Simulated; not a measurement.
# In4As4Ca2, BLYP: a self-consistent calculation at fixed positions

Program: an electronic-structure code (development build), plane waves with its own PAW datasets. The cell is a slab in vacuum. It was generated, and needn't be a real material.

## Input

Lengths are in Å, energies in eV and positions fractional. Keys for the starting density, mixing and convergence are left out.

```yaml
crystal:
  lattice:
    - [17.488127, 0.0, 0.0]
    - [0.078199, 4.124685, 0.0]
    - [0.0, 0.0, 11.430322]
  atoms:
    - { symbol: In, position: [0.175333, 0.689702, 0.05383] }
    - { symbol: In, position: [0.667269, 0.688892, 0.245171] }
    - { symbol: In, position: [0.345566, 0.760706, 0.054852] }
    - { symbol: In, position: [0.821609, 0.736702, 0.261685] }
    - { symbol: As, position: [0.598758, 0.726272, 0.047168] }
    - { symbol: As, position: [0.097924, 0.640021, 0.280001] }
    - { symbol: As, position: [0.904506, 0.739635, 0.036411] }
    - { symbol: As, position: [0.395626, 0.718596, 0.255788] }
    - { symbol: Ca, position: [0.010565, 0.266589, 0.171148] }
    - { symbol: Ca, position: [0.516514, 0.244417, 0.157099] }
kpoints:
  mp_grid: { grid: [1, 5, 1], shift: [0.0, 0.0, 0.0] }
magnetization:
  spin_polarized: false
scf:
  occupations: { method: cold, width: 0.1918 }
  lower_state_search: "off"
hamiltonian:
  pseudopotentials: { kind: paw }
  xc: blyp
basis:
  ecutwfc: 420
```

## Result

- Free energy: -45565.2099 eV per cell, -4556.5210 eV per atom (its zero depends on the PAW datasets)
- Energy extrapolated to zero smearing: -45565.1996 eV per cell
- Valence electrons: 132
- k-points at the start of the run: 3
- Spin: not polarised

Electrons near each atom are the smooth valence density's integral over a sphere (radii in Å: In 1.40, As 1.40, Ca 1.40). The spheres may overlap, only waves up to 11 Å⁻¹ are summed, and the values aren't ionic charges.

| Atom | Electrons |
|---|---|
| In 1 | 11.30 |
| In 2 | 11.47 |
| In 3 | 11.44 |
| In 4 | 11.34 |
| As 5 | 13.95 |
| As 6 | 13.85 |
| As 7 | 13.68 |
| As 8 | 13.87 |
| Ca 9 | 8.51 |
| Ca 10 | 8.47 |

Long-wave Fourier components of the smooth valence density, as the integral over the cell of the density times exp(-iG·r), in electrons:

| h k l | d, Å | Re | Im |
|---|---|---|---|
| 1 0 0 | 17.485 | -1.66 | 0.41 |
| 0 0 1 | 11.430 | 57.3 | -85.5 |
| 1 0 1 | 9.567 | -2.01 | -0.47 |
| 1 0 -1 | 9.567 | -5.93 | -3.28 |
| 2 0 0 | 8.742 | 10.9 | -2.38 |
| 2 0 1 | 6.944 | 3.67 | -7.56 |
| 2 0 -1 | 6.944 | 10.2 | 9.33 |
| 3 0 0 | 5.828 | 2.81 | -1.75 |
| 0 0 2 | 5.715 | -15.1 | -34.5 |
| 1 0 2 | 5.432 | -1.27 | 2.06 |
| 1 0 -2 | 5.432 | 0.86 | -11.7 |
| 3 0 1 | 5.192 | -18.1 | 24.3 |
| 3 0 -1 | 5.192 | 21.5 | 30.0 |
| 2 0 2 | 4.784 | -3.87 | -7.90 |

This state isn't known to be the ground state.
